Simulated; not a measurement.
# N2Ag2Bi2, LC-ωPBE: a self-consistent calculation at fixed positions

Program: an electronic-structure code (development build), plane waves with its own PAW datasets. The cell is a known structure type with other elements put in, at an estimated volume. It was generated, and needn't be a real material.

## Input

Lengths are in Å, energies in eV and positions fractional. Keys for the starting density, mixing and convergence are left out.

```yaml
crystal:
  lattice:
    - [4.276318, 0.0, 0.0]
    - [-2.138159, 3.7034, 0.0]
    - [0.0, 0.0, 7.437075]
  atoms:
    - { symbol: "N", position: [0.0, 0.0, 0.0] }
    - { symbol: "N", position: [0.0, 0.0, 0.5] }
    - { symbol: Ag, position: [0.3333, 0.6667, 0.25] }
    - { symbol: Ag, position: [0.6666, 0.3333, 0.75] }
    - { symbol: Bi, position: [0.3333, 0.6667, 0.75] }
    - { symbol: Bi, position: [0.6666, 0.3333, 0.25] }
kpoints:
  mp_grid: { grid: [3, 3, 1], shift: [0, 0, 0] }
magnetization:
  spin_polarized: false
scf:
  occupations: { method: cold, width: 0.0628 }
hamiltonian:
  pseudopotentials: { kind: paw }
  xc: lc_wpbe
basis:
  ecutwfc: 420
```

## Result

The hybrid ran on the mesh above. Its free energy and density were then corrected to a 5×5×3 mesh, by adding the change that a PBE run showed between the two meshes.

- Free energy: -40702.2274 eV per cell, -6783.7046 eV per atom (its zero depends on the PAW datasets)
- Valence electrons: 78
- k-points at the start of the run: 4
- Spin: not polarised

Electrons near each atom are the smooth valence density's integral over a sphere (radii in Å: N 1.02, Ag 1.40, Bi 1.40). The spheres may overlap, only waves up to 11 Å⁻¹ are summed, and the values aren't ionic charges.

| Atom | Electrons |
|---|---|
| N 1 | 4.28 |
| N 2 | 4.28 |
| Ag 3 | 18.37 |
| Ag 4 | 18.37 |
| Bi 5 | 12.83 |
| Bi 6 | 12.83 |

Long-wave Fourier components of the smooth valence density, as its integral over the cell times exp(-iG·r), in electrons:

| h k l | d, Å | Re | Im |
|---|---|---|---|
| 0 0 2 | 3.719 | -40.0 | 0.00 |
| 1 0 0 | 3.703 | -15.8 | -0.01 |
| 1 -1 0 | 3.703 | -15.8 | -0.01 |
| 0 1 0 | 3.703 | -15.8 | 0.00 |
| 1 0 1 | 3.315 | -8.47 | 0.00 |
| 1 0 -1 | 3.315 | 8.47 | 0.00 |
| 1 -1 1 | 3.315 | 8.47 | 0.00 |
| 1 -1 -1 | 3.315 | -8.47 | 0.00 |
| 0 1 1 | 3.315 | 8.47 | 0.00 |
| 0 1 -1 | 3.315 | -8.47 | 0.00 |
| 1 0 2 | 2.624 | 23.8 | 0.01 |
| 1 0 -2 | 2.624 | 23.8 | 0.01 |
| 1 -1 2 | 2.624 | 23.8 | 0.01 |
| 1 -1 -2 | 2.624 | 23.8 | 0.01 |

This state isn't known to be the ground state.
